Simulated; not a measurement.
# FeF6Rb2K, RPBE: a self-consistent calculation at fixed positions

Program: an electronic-structure code (development build), plane waves with its own PAW datasets. The cell is strained, with displaced atoms. It was generated, and needn't be a real material.

## Input

Lengths are in Å, energies in eV and positions fractional. Keys for the starting density, mixing and convergence are left out.

```yaml
crystal:
  lattice:
    - [-0.239111, 4.478989, 4.305913]
    - [4.372423, -0.093077, 4.159879]
    - [4.390345, 4.350877, -0.110999]
  atoms:
    - { symbol: Fe, position: [0.02062, 0.985674, 0.005036] }
    - { symbol: F, position: [0.758276, 0.227821, 0.220369] }
    - { symbol: F, position: [0.227441, 0.762319, 0.241652] }
    - { symbol: F, position: [0.233043, 0.77129, 0.775028] }
    - { symbol: F, position: [0.791684, 0.236811, 0.766944] }
    - { symbol: F, position: [0.236083, 0.234683, 0.763594] }
    - { symbol: F, position: [0.774004, 0.772143, 0.208037] }
    - { symbol: Rb, position: [0.262739, 0.259994, 0.214839] }
    - { symbol: Rb, position: [0.797101, 0.789165, 0.690963] }
    - { symbol: K, position: [0.500684, 0.511095, 0.490942] }
kpoints:
  mp_grid: { grid: [4, 4, 4], shift: [0.5, 0.0, 0.5] }
magnetization:
  spin_polarized: false
scf:
  occupations: { method: fermi_dirac, width: 0.0111 }
  lower_state_search: "off"
hamiltonian:
  pseudopotentials: { kind: paw }
  xc: rpbe
basis:
  ecutwfc: 420
```

## Result

- Free energy: -17444.8459 eV per cell, -1744.4846 eV per atom (its zero depends on the PAW datasets)
- Energy extrapolated to zero smearing: -17444.8351 eV per cell
- Valence electrons: 85
- k-points at the start of the run: 32
- Spin: not polarised

Electrons near each atom are the smooth valence density's integral over a sphere (radii in Å: Fe 1.40, F 0.96, Rb 1.40, K 1.40). The spheres may overlap, only waves up to 11 Å⁻¹ are summed, and the values aren't ionic charges.

| Atom | Electrons |
|---|---|
| Fe 1 | 15.68 |
| F 2 | 6.67 |
| F 3 | 6.70 |
| F 4 | 6.68 |
| F 5 | 6.67 |
| F 6 | 6.69 |
| F 7 | 6.69 |
| Rb 8 | 7.46 |
| Rb 9 | 7.47 |
| K 10 | 8.03 |

Long-wave Fourier components of the smooth valence density, as its integral over the cell times exp(-iG·r), in electrons:

| h k l | d, Å | Re | Im |
|---|---|---|---|
| 1 0 0 | 5.291 | 13.2 | -2.14 |
| 0 0 1 | 5.098 | 11.3 | -0.89 |
| 0 1 0 | 5.061 | 12.2 | 1.46 |
| 1 1 1 | 4.927 | 11.4 | -0.82 |
| 0 1 1 | 4.491 | 21.2 | -0.69 |
| 1 0 1 | 4.457 | 20.9 | -0.74 |
| 1 1 0 | 4.283 | 21.5 | 3.20 |
| 1 -1 0 | 3.244 | 15.2 | -2.21 |
| 1 0 -1 | 3.194 | 14.2 | -4.80 |
| 2 1 1 | 3.097 | 14.5 | -2.13 |
| 1 1 2 | 3.089 | 15.0 | 3.15 |
| 0 1 -1 | 3.079 | 13.6 | -2.26 |
| 1 2 1 | 3.013 | 14.1 | -3.42 |
| 1 -1 -1 | 2.780 | 5.14 | -2.15 |

This state isn't known to be the ground state.
